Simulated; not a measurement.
# Co30, revPBE: a self-consistent calculation at fixed positions

Program: an electronic-structure code (development build), plane waves with its own PAW datasets. The cell is a slab in vacuum. It was generated, and needn't be a real material.

## Input

Lengths are in Å, energies in eV and positions fractional. Keys for the starting density, mixing and convergence are left out.

```yaml
crystal:
  lattice:
    - [3.99325, 0.0, 0.0]
    - [-0.197457, -4.205659, 0.0]
    - [0.0, 0.0, 32.661355]
  atoms:
    - { symbol: Co, position: [0.250131, 0.567782, 0.018257] }
    - { symbol: Co, position: [0.253071, 0.094868, 0.053972] }
    - { symbol: Co, position: [0.299095, 0.639438, 0.096816] }
    - { symbol: Co, position: [0.29327, 0.17665, 0.12834] }
    - { symbol: Co, position: [0.273303, 0.636109, 0.172616] }
    - { symbol: Co, position: [0.30691, 0.211823, 0.212261] }
    - { symbol: Co, position: [0.286609, 0.717118, 0.247423] }
    - { symbol: Co, position: [0.29423, 0.178617, 0.280881] }
    - { symbol: Co, position: [0.31774, 0.739571, 0.330433] }
    - { symbol: Co, position: [0.328619, 0.213175, 0.360943] }
    - { symbol: Co, position: [0.33687, 0.7911, 0.397245] }
    - { symbol: Co, position: [0.33506, 0.283113, 0.436975] }
    - { symbol: Co, position: [0.330734, 0.85711, 0.477713] }
    - { symbol: Co, position: [0.338474, 0.347762, 0.511535] }
    - { symbol: Co, position: [0.364497, 0.855524, 0.549248] }
    - { symbol: Co, position: [0.79905, 0.947081, 0.019172] }
    - { symbol: Co, position: [0.774744, 0.436178, 0.054798] }
    - { symbol: Co, position: [0.793917, 0.971749, 0.096119] }
    - { symbol: Co, position: [0.788275, 0.465663, 0.12811] }
    - { symbol: Co, position: [0.81698, 0.992309, 0.16758] }
    - { symbol: Co, position: [0.800969, 0.512428, 0.21008] }
    - { symbol: Co, position: [0.781795, 0.013213, 0.245044] }
    - { symbol: Co, position: [0.790758, 0.606597, 0.285763] }
    - { symbol: Co, position: [0.772591, 0.069714, 0.322203] }
    - { symbol: Co, position: [0.797544, 0.556748, 0.359768] }
    - { symbol: Co, position: [0.83205, 0.073691, 0.395421] }
    - { symbol: Co, position: [0.84366, 0.643926, 0.433168] }
    - { symbol: Co, position: [0.833378, 0.138107, 0.479136] }
    - { symbol: Co, position: [0.84277, 0.645279, 0.505683] }
    - { symbol: Co, position: [0.890966, 0.158066, 0.551081] }
kpoints:
  mp_grid: { grid: [5, 4, 1], shift: [0.0, 0.0, 0.0] }
magnetization:
  spin_polarized: false
scf:
  occupations: { method: fermi_dirac, width: 0.1279 }
  lower_state_search: "off"
hamiltonian:
  pseudopotentials: { kind: paw }
  xc: revpbe
basis:
  ecutwfc: 420
```

## Result

- Free energy: -153873.4213 eV per cell, -5129.1140 eV per atom (its zero depends on the PAW datasets)
- Energy extrapolated to zero smearing: -153871.2549 eV per cell
- Valence electrons: 510
- k-points at the start of the run: 11
- Spin: not polarised

Electrons near each atom are the smooth valence density's integral over a sphere (radii in Å: Co 1.39). The spheres may overlap, only waves up to 11 Å⁻¹ are summed, and the values aren't ionic charges.

| Atom | Electrons |
|---|---|
| Co 1 | 16.59 |
| Co 2 | 17.16 |
| Co 3 | 17.23 |
| Co 4 | 17.29 |
| Co 5 | 17.14 |
| Co 6 | 17.28 |
| Co 7 | 17.32 |
| Co 8 | 17.14 |
| Co 9 | 17.34 |
| Co 10 | 17.47 |
| Co 11 | 17.53 |
| Co 12 | 17.06 |
| Co 13 | 17.29 |
| Co 14 | 17.17 |
| Co 15 | 16.64 |
| Co 16 | 16.66 |
| Co 17 | 17.09 |
| Co 18 | 17.27 |
| Co 19 | 17.29 |
| Co 20 | 17.01 |
| Co 21 | 17.22 |
| Co 22 | 17.38 |
| Co 23 | 17.17 |
| Co 24 | 17.29 |
| Co 25 | 17.28 |
| Co 26 | 17.34 |
| Co 27 | 17.16 |
| Co 28 | 17.32 |
| Co 29 | 17.22 |
| Co 30 | 16.59 |

Long-wave Fourier components of the smooth valence density, as its integral over the cell times exp(-iG·r), in electrons:

| h k l | d, Å | Re | Im |
|---|---|---|---|
| 0 0 1 | 32.661 | -59.8 | -271 |
| 0 0 2 | 16.331 | 56.6 | -23.2 |
| 0 0 3 | 10.887 | -42.4 | -61.8 |
| 0 0 4 | 8.165 | 35.3 | -44.1 |
| 0 0 5 | 6.532 | -25.1 | -11.8 |
| 0 0 6 | 5.444 | 13.2 | -48.3 |
| 0 0 7 | 4.666 | -15.3 | 10.4 |
| 0 1 0 | 4.206 | 21.3 | 5.29 |
| 0 1 1 | 4.171 | -14.0 | -3.81 |
| 0 1 -1 | 4.171 | -22.5 | 3.26 |
| 0 0 8 | 4.083 | 19.9 | -23.7 |
| 0 1 2 | 4.073 | -3.07 | 2.96 |
| 0 1 -2 | 4.073 | 16.9 | -6.66 |
| 1 0 0 | 3.989 | 3.89 | -1.33 |

This state isn't known to be the ground state.
